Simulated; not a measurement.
# LiGa2Pd, HSE06 with spin-orbit coupling: a self-consistent calculation at fixed positions

Program: an electronic-structure code (development build), plane waves with its own PAW datasets. The cell is strained, with displaced atoms. It was generated, and needn't be a real material.

## Input

Lengths are in Å, energies in eV and positions fractional. Keys for the starting density, mixing and convergence are left out.

```yaml
crystal:
  lattice:
    - [-0.004076, 3.021241, 3.027865]
    - [3.025297, -0.004981, 3.02877]
    - [3.021225, 3.018074, -0.000909]
  atoms:
    - { symbol: Li, position: [0.016791, 0.041713, 0.978718] }
    - { symbol: Ga, position: [0.263302, 0.261748, 0.244484] }
    - { symbol: Ga, position: [0.743206, 0.781553, 0.743112] }
    - { symbol: Pd, position: [0.502903, 0.509047, 0.486255] }
kpoints:
  mp_grid: { grid: [3, 3, 3], shift: [0, 0, 0] }
magnetization:
  noncollinear: true
  spin_orbit: true
scf:
  occupations: { method: gaussian, width: 0.0464 }
hamiltonian:
  pseudopotentials: { kind: paw_fr }
  xc: hse06
basis:
  ecutwfc: 420
```

## Result

The hybrid ran on the mesh above. Its free energy and density were then corrected to a 5×5×5 mesh, by adding the change that a PBE run showed between the two meshes.

- Free energy: -14747.0575 eV per cell, -3686.7644 eV per atom (its zero depends on the PAW datasets)
- Valence electrons: 47
- k-points at the start of the run: 14
- Spin: spinor wavefunctions, with every site's spin moment under 0.01 μB

Electrons near each atom are the smooth valence density's integral over a sphere (radii in Å: Li 1.40, Ga 1.40, Pd 1.40). The spheres may overlap, only waves up to 11 Å⁻¹ are summed, and the values aren't ionic charges.

| Atom | Electrons |
|---|---|
| Li 1 | 3.17 |
| Ga 2 | 12.13 |
| Ga 3 | 12.13 |
| Pd 4 | 17.66 |

Long-wave Fourier components of the smooth valence density, as its integral over the cell times exp(-iG·r), in electrons:

| h k l | d, Å | Re | Im |
|---|---|---|---|
| 0 1 0 | 3.497 | -9.82 | 0.03 |
| 1 0 0 | 3.496 | -12.2 | 0.04 |
| 0 0 1 | 3.491 | -11.0 | -0.85 |
| 1 1 1 | 3.490 | -10.9 | -0.65 |
| 1 1 0 | 3.029 | -4.55 | 1.28 |
| 0 1 1 | 3.025 | -4.50 | 1.88 |
| 1 0 1 | 3.022 | -4.58 | 0.52 |
| 1 -1 0 | 2.141 | 24.0 | 2.22 |
| 1 0 -1 | 2.140 | 24.1 | -2.07 |
| 1 2 1 | 2.140 | 23.5 | -4.74 |
| 0 1 -1 | 2.140 | 23.7 | -4.27 |
| 2 1 1 | 2.139 | 23.9 | -2.56 |
| 1 1 2 | 2.135 | 24.1 | -0.51 |
| 1 2 0 | 1.827 | -5.88 | 0.23 |

This state isn't known to be the ground state.
